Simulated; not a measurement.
# ZrYbO2F, HSE06: a self-consistent calculation at fixed positions

Program: an electronic-structure code (development build), plane waves with its own PAW datasets. The cell is a crystal's, with a point defect. It was generated, and needn't be a real material.

## Input

Lengths are in Å, energies in eV and positions fractional. Keys for the starting density, mixing and convergence are left out.

```yaml
crystal:
  lattice:
    - [1.944466, 3.312105, 0.023291]
    - [-1.912856, 3.293855, 0.003603]
    - [0.020324, -2.177648, 6.054928]
  atoms:
    - { symbol: Zr, position: [0.967104, 0.000262, 0.990037] }
    - { symbol: Yb, position: [0.483937, 0.490714, 0.500028], spin: 1.0 }
    - { symbol: O, position: [0.092845, 0.086107, 0.333852] }
    - { symbol: O, position: [0.893871, 0.907108, 0.689103] }
    - { symbol: F, position: [0.636035, 0.861132, 0.239131] }
kpoints:
  mp_grid: { grid: [3, 3, 2], shift: [0, 0, 0] }
magnetization:
  spin_polarized: true
scf:
  occupations: { method: fermi_dirac, width: 0.0187 }
hamiltonian:
  pseudopotentials: { kind: paw }
  xc: hse06
basis:
  ecutwfc: 420
```

## Result

- Free energy: -19926.1339 eV per cell, -3985.2268 eV per atom (its zero depends on the PAW datasets)
- Energy extrapolated to zero smearing: -19926.1339 eV per cell
- Valence electrons: 55
- k-points at the start of the run: 10
- Spin: collinear
- Total spin moment of the cell: about 1.0 μB

Electrons near each atom are the smooth valence density's integral over a sphere (radii in Å: Zr 1.40, Yb 1.40, O 0.95, F 0.96). The spheres may overlap, only waves up to 11 Å⁻¹ are summed, and the values aren't ionic charges. The spin moments are the program's own, from other spheres that don't overlap.

| Atom | Electrons | Spin moment, μB |
|---|---|---|
| Zr 1 | 10.24 | 0.03 |
| Yb 2 | 21.72 | 0.86 |
| O 3 | 5.76 | 0.02 |
| O 4 | 5.82 | 0.00 |
| F 5 | 6.75 | 0.00 |

Long-wave Fourier components of the smooth valence density, as its integral over the cell times exp(-iG·r), in electrons:

| h k l | d, Å | Re | Im |
|---|---|---|---|
| 0 0 1 | 6.064 | -16.2 | -5.73 |
| 1 0 0 | 3.297 | -6.65 | 4.21 |
| 0 1 0 | 3.261 | 1.14 | 3.48 |
| 1 1 -1 | 3.245 | -4.45 | -6.58 |
| 1 0 -1 | 3.126 | 19.6 | -0.64 |
| 0 1 -1 | 3.121 | 19.5 | 4.66 |
| 1 1 0 | 3.112 | 20.2 | 3.95 |
| 0 0 2 | 3.032 | 11.1 | 0.94 |
| 1 0 1 | 2.711 | 16.4 | 6.74 |
| 0 1 1 | 2.674 | 17.1 | -1.53 |
| 1 1 -2 | 2.662 | 17.2 | 0.57 |
| 0 1 -2 | 2.457 | -20.7 | -5.90 |
| 1 1 1 | 2.455 | -18.0 | 3.94 |
| 1 0 -2 | 2.447 | -14.4 | -6.63 |

This state isn't known to be the ground state.
